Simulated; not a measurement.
# F12Sb2Ba, RPBE: a self-consistent calculation at fixed positions

Program: an electronic-structure code (development build), plane waves with its own PAW datasets. The cell is strained, with displaced atoms. It was generated, and needn't be a real material.

## Input

Lengths are in Å, energies in eV and positions fractional. Keys for the starting density, mixing and convergence are left out.

```yaml
crystal:
  lattice:
    - [4.898092, -0.011014, -0.024674]
    - [-2.280316, 4.509685, 0.022798]
    - [-1.571686, -3.162747, 7.86086]
  atoms:
    - { symbol: F, position: [0.289319, 0.863249, 0.515725] }
    - { symbol: Sb, position: [0.899922, 0.614198, 0.396952] }
    - { symbol: Sb, position: [0.579367, 0.266269, 0.893451] }
    - { symbol: F, position: [0.172571, 0.014653, 0.767472] }
    - { symbol: F, position: [0.792683, 0.853459, 0.515311] }
    - { symbol: F, position: [0.491497, 0.502643, 0.023302] }
    - { symbol: F, position: [0.624918, 0.481177, 0.769241] }
    - { symbol: F, position: [0.687084, 0.027726, 0.771362] }
    - { symbol: F, position: [0.995235, 0.382435, 0.271382] }
    - { symbol: F, position: [0.502241, 0.37803, 0.270917] }
    - { symbol: F, position: [0.52636, 0.056939, 0.020038] }
    - { symbol: F, position: [0.947635, 0.834578, 0.266983] }
    - { symbol: F, position: [0.976583, 0.513782, 0.023588] }
    - { symbol: Ba, position: [0.001665, 0.999349, 0.998435] }
    - { symbol: F, position: [0.84613, 0.400853, 0.514541] }
kpoints:
  mp_grid: { grid: [5, 4, 3], shift: [0.0, 0.5, 0.5] }
magnetization:
  spin_polarized: false
scf:
  occupations: { method: fermi_dirac }
  lower_state_search: "off"
hamiltonian:
  pseudopotentials: { kind: paw }
  xc: rpbe
basis:
  ecutwfc: 420
```

## Result

- Free energy: -28656.5155 eV per cell, -1910.4344 eV per atom (its zero depends on the PAW datasets)
- Energy extrapolated to zero smearing: -28656.5155 eV per cell
- Valence electrons: 124
- k-points at the start of the run: 30
- Spin: not polarised

Electrons near each atom are the smooth valence density's integral over a sphere (radii in Å: F 0.96, Sb 1.40, Ba 1.40). The spheres may overlap, only waves up to 11 Å⁻¹ are summed, and the values aren't ionic charges.

| Atom | Electrons |
|---|---|
| F 1 | 7.00 |
| Sb 2 | 18.27 |
| Sb 3 | 17.92 |
| F 4 | 6.95 |
| F 5 | 6.94 |
| F 6 | 6.99 |
| F 7 | 6.97 |
| F 8 | 6.93 |
| F 9 | 6.99 |
| F 10 | 6.98 |
| F 11 | 7.02 |
| F 12 | 6.94 |
| F 13 | 6.98 |
| Ba 14 | 7.71 |
| F 15 | 7.02 |

Long-wave Fourier components of the smooth valence density, as the integral over the cell of the density times exp(-iG·r), in electrons:

| h k l | d, Å | Re | Im |
|---|---|---|---|
| 0 0 1 | 7.861 | 7.52 | -0.74 |
| 0 1 -1 | 4.439 | -5.79 | -39.7 |
| 1 0 -1 | 4.288 | -17.9 | 15.7 |
| 1 -1 0 | 4.238 | -4.17 | -34.6 |
| 0 1 0 | 4.182 | -7.18 | -4.62 |
| 1 0 0 | 4.104 | 4.26 | 24.9 |
| 0 0 2 | 3.930 | 10.6 | 20.7 |
| 1 -1 1 | 3.768 | 3.62 | -0.54 |
| 1 -1 -1 | 3.694 | 3.10 | 2.12 |
| 0 1 -2 | 3.611 | -6.89 | 15.5 |
| 1 0 -2 | 3.497 | 11.0 | 2.18 |
| 0 1 1 | 3.228 | 9.77 | -2.87 |
| 1 0 1 | 3.215 | -20.1 | -21.0 |
| 1 -1 2 | 2.917 | 1.55 | -1.60 |

This state isn't known to be the ground state.
